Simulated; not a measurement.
# Rh4Cu8Zn2, BLYP: a self-consistent calculation at fixed positions

Program: an electronic-structure code (development build), plane waves with its own PAW datasets. The cell is a known structure type with other elements put in, at an estimated volume. It was generated, and needn't be a real material.

## Input

Lengths are in Å, energies in eV and positions fractional. Keys for the starting density, mixing and convergence are left out.

```yaml
crystal:
  lattice:
    - [0.0, 4.659549, 4.659549]
    - [4.659549, 0.0, 4.659549]
    - [4.659549, 4.659549, 0.0]
  atoms:
    - { symbol: Rh, position: [0.625, 0.625, 0.625] }
    - { symbol: Rh, position: [0.125, 0.625, 0.625] }
    - { symbol: Rh, position: [0.625, 0.625, 0.125] }
    - { symbol: Rh, position: [0.625, 0.125, 0.625] }
    - { symbol: Cu, position: [0.38, 0.38, 0.38] }
    - { symbol: Cu, position: [0.39, 0.87, 0.87] }
    - { symbol: Cu, position: [0.38, 0.38, 0.86] }
    - { symbol: Cu, position: [0.87, 0.39, 0.87] }
    - { symbol: Cu, position: [0.86, 0.38, 0.38] }
    - { symbol: Cu, position: [0.87, 0.87, 0.87] }
    - { symbol: Cu, position: [0.38, 0.86, 0.38] }
    - { symbol: Cu, position: [0.87, 0.87, 0.39] }
    - { symbol: Zn, position: [0.0, 0.0, 0.0] }
    - { symbol: Zn, position: [0.25, 0.25, 0.25] }
kpoints:
  mp_grid: { grid: [4, 4, 4], shift: [0.0, 0.0, 0.0] }
magnetization:
  spin_polarized: false
scf:
  occupations: { method: fermi_dirac, width: 0.1066 }
  lower_state_search: "off"
hamiltonian:
  pseudopotentials: { kind: paw }
  xc: blyp
basis:
  ecutwfc: 420
```

## Result

- Free energy: -85383.5901 eV per cell, -6098.8279 eV per atom (its zero depends on the PAW datasets)
- Energy extrapolated to zero smearing: -85383.2876 eV per cell
- Valence electrons: 244
- k-points at the start of the run: 8
- Spin: not polarised

Electrons near each atom are the smooth valence density's integral over a sphere (radii in Å: Rh 1.40, Cu 1.40, Zn 1.40). The spheres may overlap, only waves up to 11 Å⁻¹ are summed, and the values aren't ionic charges.

| Atom | Electrons |
|---|---|
| Rh 1 | 16.67 |
| Rh 2 | 16.67 |
| Rh 3 | 16.67 |
| Rh 4 | 16.67 |
| Cu 5 | 19.12 |
| Cu 6 | 19.12 |
| Cu 7 | 19.12 |
| Cu 8 | 19.12 |
| Cu 9 | 19.12 |
| Cu 10 | 19.12 |
| Cu 11 | 19.12 |
| Cu 12 | 19.12 |
| Zn 13 | 12.27 |
| Zn 14 | 12.27 |

Long-wave Fourier components of the smooth valence density, as its integral over the cell times exp(-iG·r), in electrons:

| h k l | d, Å | Re | Im |
|---|---|---|---|
| 0 0 1 | 5.380 | -14.7 | 14.7 |
| 0 1 0 | 5.380 | -14.7 | 14.7 |
| 1 0 0 | 5.380 | -14.7 | 14.7 |
| 1 1 1 | 5.380 | -14.7 | -14.7 |
| 0 1 -1 | 3.295 | 18.2 | 0.00 |
| 1 0 -1 | 3.295 | 18.2 | 0.00 |
| 1 1 2 | 3.295 | 18.2 | 0.00 |
| 1 -1 0 | 3.295 | 18.2 | 0.00 |
| 1 2 1 | 3.295 | 18.2 | 0.00 |
| 2 1 1 | 3.295 | 18.2 | 0.00 |
| 0 1 2 | 2.810 | 21.2 | 21.2 |
| 0 2 1 | 2.810 | 21.2 | 21.2 |
| 1 0 2 | 2.810 | 21.2 | 21.2 |
| 1 1 -1 | 2.810 | 21.2 | -21.2 |

This state isn't known to be the ground state.
